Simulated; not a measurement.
# TlSrLi2S4, PBE: a self-consistent calculation at fixed positions

Program: an electronic-structure code (development build), plane waves with its own PAW datasets. The cell is a known structure type with other elements put in, then strained and with its atoms displaced. It was generated, and needn't be a real material.

## Input

Lengths are in Å, energies in eV and positions fractional. Keys for the starting density, mixing and convergence are left out.

```yaml
crystal:
  lattice:
    - [-3.290751, 3.303411, 3.98921]
    - [3.348484, -3.325552, 4.056384]
    - [3.277157, 3.311959, -4.007831]
  atoms:
    - { symbol: Tl, position: [0.960779, 0.002182, 0.005617] }
    - { symbol: Sr, position: [0.499803, 0.512422, 0.000796] }
    - { symbol: Li, position: [0.299979, 0.778337, 0.507975] }
    - { symbol: Li, position: [0.7693, 0.277363, 0.537306] }
    - { symbol: S, position: [0.055249, 0.007019, 0.403496] }
    - { symbol: S, position: [0.951253, 0.392741, 0.978976] }
    - { symbol: S, position: [0.590713, 0.592129, 0.552631] }
    - { symbol: S, position: [0.429355, 0.959709, 0.03387] }
kpoints:
  mp_grid: { grid: [4, 4, 4], shift: [0.0, 0.5, 0.5] }
magnetization:
  spin_polarized: false
scf:
  occupations: { method: fermi_dirac }
  lower_state_search: "off"
hamiltonian:
  pseudopotentials: { kind: paw }
  xc: pbe
basis:
  ecutwfc: 420
```

## Result

- Free energy: -19012.7105 eV per cell, -2376.5888 eV per atom (its zero depends on the PAW datasets)
- Energy extrapolated to zero smearing: -19012.6153 eV per cell
- Valence electrons: 53
- k-points at the start of the run: 32
- Spin: not polarised

Electrons near each atom are the smooth valence density's integral over a sphere (radii in Å: Tl 1.40, Sr 1.40, Li 1.40, S 1.32). The spheres may overlap, only waves up to 11 Å⁻¹ are summed, and the values aren't ionic charges.

| Atom | Electrons |
|---|---|
| Tl 1 | 11.46 |
| Sr 2 | 8.02 |
| Li 3 | 2.95 |
| Li 4 | 3.04 |
| S 5 | 5.43 |
| S 6 | 5.32 |
| S 7 | 5.33 |
| S 8 | 5.22 |

Long-wave Fourier components of the smooth valence density, as its integral over the cell times exp(-iG·r), in electrons:

| h k l | d, Å | Re | Im |
|---|---|---|---|
| 0 1 0 | 5.151 | 4.53 | 1.04 |
| 0 1 -1 | 5.123 | 3.41 | 2.12 |
| 1 0 0 | 5.096 | 2.75 | 2.89 |
| 1 0 -1 | 5.078 | 6.10 | 3.29 |
| 1 -1 0 | 4.691 | 11.7 | 2.70 |
| 0 0 1 | 4.672 | 12.9 | -1.14 |
| 1 1 -1 | 4.022 | 0.77 | 2.99 |
| 1 -1 -1 | 3.312 | 5.65 | 4.73 |
| 1 -1 1 | 3.308 | 4.23 | 2.22 |
| 0 2 -1 | 3.075 | 14.5 | 6.90 |
| 1 1 0 | 3.058 | 15.1 | -7.84 |
| 1 1 -2 | 3.039 | 14.0 | -6.85 |
| 2 0 -1 | 3.032 | 15.2 | 10.7 |
| 1 -2 0 | 2.798 | 1.47 | -2.70 |

This state isn't known to be the ground state.
